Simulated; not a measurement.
# Zn4Tb2, PBE: a self-consistent calculation at fixed positions

Program: an electronic-structure code (development build), plane waves with its own PAW datasets. The cell is a known structure type with other elements put in, at an estimated volume. It was generated, and needn't be a real material.

## Input

Lengths are in Å, energies in eV and positions fractional. Keys for the starting density, mixing and convergence are left out.

```yaml
crystal:
  lattice:
    - [-2.260942, 3.544166, 3.874663]
    - [4.521885, 0.0, 0.0]
    - [2.260942, 3.544166, -3.874663]
  atoms:
    - { symbol: Zn, position: [0.205, 0.167, 0.871] }
    - { symbol: Zn, position: [0.629, 0.167, 0.295] }
    - { symbol: Zn, position: [0.795, 0.833, 0.129] }
    - { symbol: Zn, position: [0.371, 0.833, 0.705] }
    - { symbol: Tb, position: [0.81, 0.56, 0.69], spin: 6, spin_axis: [0.39547, 0.61992, -0.67772] }
    - { symbol: Tb, position: [0.19, 0.44, 0.31], spin: -6, spin_axis: [0.39547, 0.61992, -0.67772] }
kpoints:
  mp_grid: { grid: [4, 5, 4], shift: [0.5, 0.5, 0.5] }
magnetization:
  noncollinear: true
  spin_orbit: false
scf:
  occupations: { method: fermi_dirac }
hamiltonian:
  pseudopotentials: { kind: paw }
  xc: pbe
basis:
  ecutwfc: 420
```

## Result

- Free energy: -33165.7177 eV per cell, -5527.6196 eV per atom (its zero depends on the PAW datasets)
- Energy extrapolated to zero smearing: -33165.4720 eV per cell
- Valence electrons: 86
- k-points at the start of the run: 26
- Spin: spinor wavefunctions
- Total spin moment of the cell: about (0.0, 0.0, 0.0) μB

Electrons near each atom are the smooth valence density's integral over a sphere (radii in Å: Zn 1.40, Tb 1.40). The spheres may overlap, only waves up to 11 Å⁻¹ are summed, and the values aren't ionic charges. The spin moments are the program's own, under a smooth weight round each atom that overlaps its neighbours', so an atom can show some of a neighbour's spin and they needn't add up to the total.

| Atom | Electrons | Spin moment (x, y, z), μB |
|---|---|---|
| Zn 1 | 11.31 | 0.00, 0.00, 0.00 |
| Zn 2 | 11.31 | 0.00, 0.00, 0.00 |
| Zn 3 | 11.31 | 0.00, 0.00, 0.00 |
| Zn 4 | 11.31 | 0.00, 0.00, 0.00 |
| Tb 5 | 16.75 | 2.22, 3.48, -3.80 |
| Tb 6 | 16.75 | -2.22, -3.48, 3.80 |

Long-wave Fourier components of the smooth valence density, as its integral over the cell times exp(-iG·r), in electrons:

| h k l | d, Å | Re | Im |
|---|---|---|---|
| 0 0 1 | 5.230 | -2.89 | 0.00 |
| 1 0 0 | 5.230 | 2.89 | 0.00 |
| 0 1 0 | 3.906 | -6.32 | 0.00 |
| 1 -1 -1 | 3.906 | -6.32 | 0.00 |
| 1 0 -1 | 3.875 | 0.59 | 0.00 |
| 1 0 1 | 3.544 | 6.89 | 0.00 |
| 1 -1 -2 | 2.717 | 21.0 | 0.00 |
| 0 1 -1 | 2.717 | 21.0 | 0.00 |
| 1 1 0 | 2.717 | -21.0 | 0.00 |
| 2 -1 -1 | 2.717 | -21.0 | 0.00 |
| 0 1 2 | 2.625 | 32.9 | 0.00 |
| 1 1 1 | 2.625 | 32.9 | 0.00 |
| 1 -1 1 | 2.625 | 32.9 | 0.00 |
| 2 -1 0 | 2.625 | 32.9 | 0.00 |

This state isn't known to be the ground state. An open f shell has many self-consistent states, and a run often ends in a higher one.
